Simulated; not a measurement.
# Be2C, r2SCAN: a self-consistent calculation at fixed positions

Program: an electronic-structure code (development build), plane waves with its own PAW datasets. The cell is strained, with displaced atoms. It was generated, and needn't be a real material.

## Input

Lengths are in Å, energies in eV and positions fractional. Keys for the starting density, mixing and convergence are left out.

```yaml
crystal:
  lattice:
    - [0.007095, 2.166132, 2.181387]
    - [2.178044, -0.00059, 2.189072]
    - [2.183829, 2.179601, -0.006374]
  atoms:
    - { symbol: Be, position: [0.241512, 0.233954, 0.262947] }
    - { symbol: Be, position: [0.750549, 0.741262, 0.765322] }
    - { symbol: C, position: [0.015528, 0.001917, 0.973225] }
kpoints:
  mp_grid: { grid: [7, 7, 7], shift: [0.0, 0.0, 0.0] }
magnetization:
  spin_polarized: false
scf:
  occupations: { method: tetrahedron }
  lower_state_search: "off"
hamiltonian:
  pseudopotentials: { kind: paw }
  xc: r2scan
basis:
  ecutwfc: 500
```

## Result

- Free energy: -439.1343 eV per cell, -146.3781 eV per atom (its zero depends on the PAW datasets)
- Valence electrons: 8
- k-points at the start of the run: 172
- Spin: not polarised

Electrons near each atom are the smooth valence density's integral over a sphere (radii in Å: Be 1.31, C 1.06). The spheres may overlap, only waves up to 11 Å⁻¹ are summed, and the values aren't ionic charges.

| Atom | Electrons |
|---|---|
| Be 1 | 3.07 |
| Be 2 | 3.08 |
| C 3 | 4.19 |

Long-wave Fourier components of the smooth valence density, as the integral over the cell of the density times exp(-iG·r), in electrons:

| h k l | d, Å | Re | Im |
|---|---|---|---|
| 0 0 1 | 2.527 | 2.03 | 0.37 |
| 0 1 0 | 2.518 | 2.06 | -0.03 |
| 1 1 1 | 2.517 | 1.99 | 0.12 |
| 1 0 0 | 2.506 | 2.04 | -0.21 |
| 1 1 0 | 2.188 | 1.19 | -0.24 |
| 0 1 1 | 2.177 | 1.17 | 0.27 |
| 1 0 1 | 2.173 | 1.18 | 0.15 |
| 0 1 -1 | 1.547 | 0.36 | -0.10 |
| 1 2 1 | 1.544 | 0.36 | 0.01 |
| 1 0 -1 | 1.543 | 0.34 | -0.14 |
| 1 1 2 | 1.543 | 0.34 | 0.11 |
| 2 1 1 | 1.537 | 0.34 | -0.02 |
| 1 -1 0 | 1.534 | 0.35 | -0.03 |
| 1 1 -1 | 1.321 | 0.14 | -0.06 |

This state isn't known to be the ground state.
